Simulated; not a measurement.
# KYS2, r2SCANh: a self-consistent calculation at fixed positions

Program: an electronic-structure code (development build), plane waves with its own PAW datasets. The cell is a known structure type with other elements put in, then strained and with its atoms displaced. It was generated, and needn't be a real material.

## Input

Lengths are in Å, energies in eV and positions fractional. Keys for the starting density, mixing and convergence are left out.

```yaml
crystal:
  lattice:
    - [1.996431, 3.437116, -0.000823]
    - [-1.986117, 3.431161, -0.003607]
    - [-1.984516, 1.137104, 7.189481]
  atoms:
    - { symbol: K, position: [0.970151, 0.994805, 0.038669] }
    - { symbol: "Y", position: [0.476244, 0.000845, 0.491615] }
    - { symbol: S, position: [0.192836, 0.56323, 0.698069] }
    - { symbol: S, position: [0.780406, 0.430373, 0.330846] }
kpoints:
  mp_grid: { grid: [3, 3, 2], shift: [0, 0, 0] }
magnetization:
  spin_polarized: false
scf:
  occupations: { method: fermi_dirac, width: 0.0111 }
hamiltonian:
  pseudopotentials: { kind: paw }
  xc: r2scanh
basis:
  ecutwfc: 500
```

## Result

The hybrid ran on the mesh above. Its free energy and density were then corrected to a 5×6×3 mesh, by adding the change that an r2SCAN run showed between the two meshes.

- Free energy: -7221.6252 eV per cell, -1805.4063 eV per atom (its zero depends on the PAW datasets)
- Valence electrons: 32
- k-points at the start of the run: 10
- Spin: not polarised

Electrons near each atom are the smooth valence density's integral over a sphere (radii in Å: K 1.40, Y 1.40, S 1.32). The spheres may overlap, only waves up to 11 Å⁻¹ are summed, and the values aren't ionic charges.

| Atom | Electrons |
|---|---|
| K 1 | 7.86 |
| Y 2 | 8.97 |
| S 3 | 5.43 |
| S 4 | 5.60 |

Long-wave Fourier components of the smooth valence density, as the integral over the cell of the density times exp(-iG·r), in electrons:

| h k l | d, Å | Re | Im |
|---|---|---|---|
| 0 0 1 | 7.192 | -5.99 | -1.89 |
| 0 0 2 | 3.596 | 6.66 | -1.19 |
| 1 0 0 | 3.407 | 1.46 | 0.34 |
| 0 1 1 | 3.397 | -0.44 | -1.43 |
| 1 1 0 | 3.392 | 0.55 | 0.44 |
| 1 0 -1 | 3.285 | 4.54 | 1.77 |
| 0 1 0 | 3.280 | 5.46 | 0.04 |
| 1 1 1 | 3.271 | 5.04 | 0.91 |
| 1 0 1 | 2.907 | 13.8 | 0.70 |
| 1 1 -1 | 2.898 | 13.7 | 3.48 |
| 0 1 2 | 2.898 | 14.1 | -2.39 |
| 1 0 -2 | 2.694 | 1.19 | 3.21 |
| 0 1 -1 | 2.693 | 2.98 | 1.82 |
| 1 1 2 | 2.685 | 2.68 | -2.52 |

This state isn't known to be the ground state.
